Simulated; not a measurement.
# Hf2Zn4, a composed functional: a self-consistent calculation at fixed positions

Program: an electronic-structure code (development build), plane waves with its own PAW datasets. The cell is a known structure type with other elements put in, at an estimated volume. It was generated, and needn't be a real material.

## Input

Lengths are in Å, energies in eV and positions fractional. Keys for the starting density, mixing and convergence are left out.

```yaml
crystal:
  lattice:
    - [0.0, 3.783405, 3.783405]
    - [3.783405, 0.0, 3.783405]
    - [3.783405, 3.783405, 0.0]
  atoms:
    - { symbol: Hf, position: [0.0, 0.0, 0.0] }
    - { symbol: Hf, position: [0.25, 0.25, 0.25] }
    - { symbol: Zn, position: [0.625, 0.625, 0.625] }
    - { symbol: Zn, position: [0.125, 0.625, 0.625] }
    - { symbol: Zn, position: [0.625, 0.625, 0.125] }
    - { symbol: Zn, position: [0.625, 0.125, 0.625] }
kpoints:
  mp_grid: { grid: [4, 4, 4], shift: [0.0, 0.0, 0.0] }
magnetization:
  spin_polarized: false
scf:
  occupations: { method: gaussian, width: 0.095 }
  lower_state_search: "off"
hamiltonian:
  pseudopotentials: { kind: paw }
  xc: { exchange: r2scan, correlation: pbe }
basis:
  ecutwfc: 500
```

## Result

- Free energy: -44762.8817 eV per cell, -7460.4803 eV per atom (its zero depends on the PAW datasets)
- Energy extrapolated to zero smearing: -44762.8709 eV per cell
- Valence electrons: 100
- k-points at the start of the run: 8
- Spin: not polarised

Electrons near each atom are the smooth valence density's integral over a sphere (radii in Å: Hf 1.40, Zn 1.40). The spheres may overlap, only waves up to 11 Å⁻¹ are summed, and the values aren't ionic charges.

| Atom | Electrons |
|---|---|
| Hf 1 | 23.84 |
| Hf 2 | 23.84 |
| Zn 3 | 11.37 |
| Zn 4 | 11.37 |
| Zn 5 | 11.37 |
| Zn 6 | 11.37 |

Long-wave Fourier components of the smooth valence density, as its integral over the cell times exp(-iG·r), in electrons:

| h k l | d, Å | Re | Im |
|---|---|---|---|
| 0 1 0 | 4.369 | 6.92 | -6.92 |
| 1 0 0 | 4.369 | 6.92 | -6.92 |
| 0 0 1 | 4.369 | 6.92 | -6.92 |
| 1 1 1 | 4.369 | 6.92 | 6.92 |
| 1 -1 0 | 2.675 | 31.7 | 0.00 |
| 0 1 -1 | 2.675 | 31.7 | 0.00 |
| 1 0 -1 | 2.675 | 31.7 | 0.00 |
| 1 2 1 | 2.675 | 31.7 | 0.00 |
| 2 1 1 | 2.675 | 31.7 | 0.00 |
| 1 1 2 | 2.675 | 31.7 | 0.00 |
| 0 2 1 | 2.281 | 23.9 | 23.9 |
| 1 -1 1 | 2.281 | 23.9 | -23.9 |
| 1 -1 -1 | 2.281 | 23.9 | 23.9 |
| 2 0 1 | 2.281 | 23.9 | 23.9 |

This state isn't known to be the ground state.
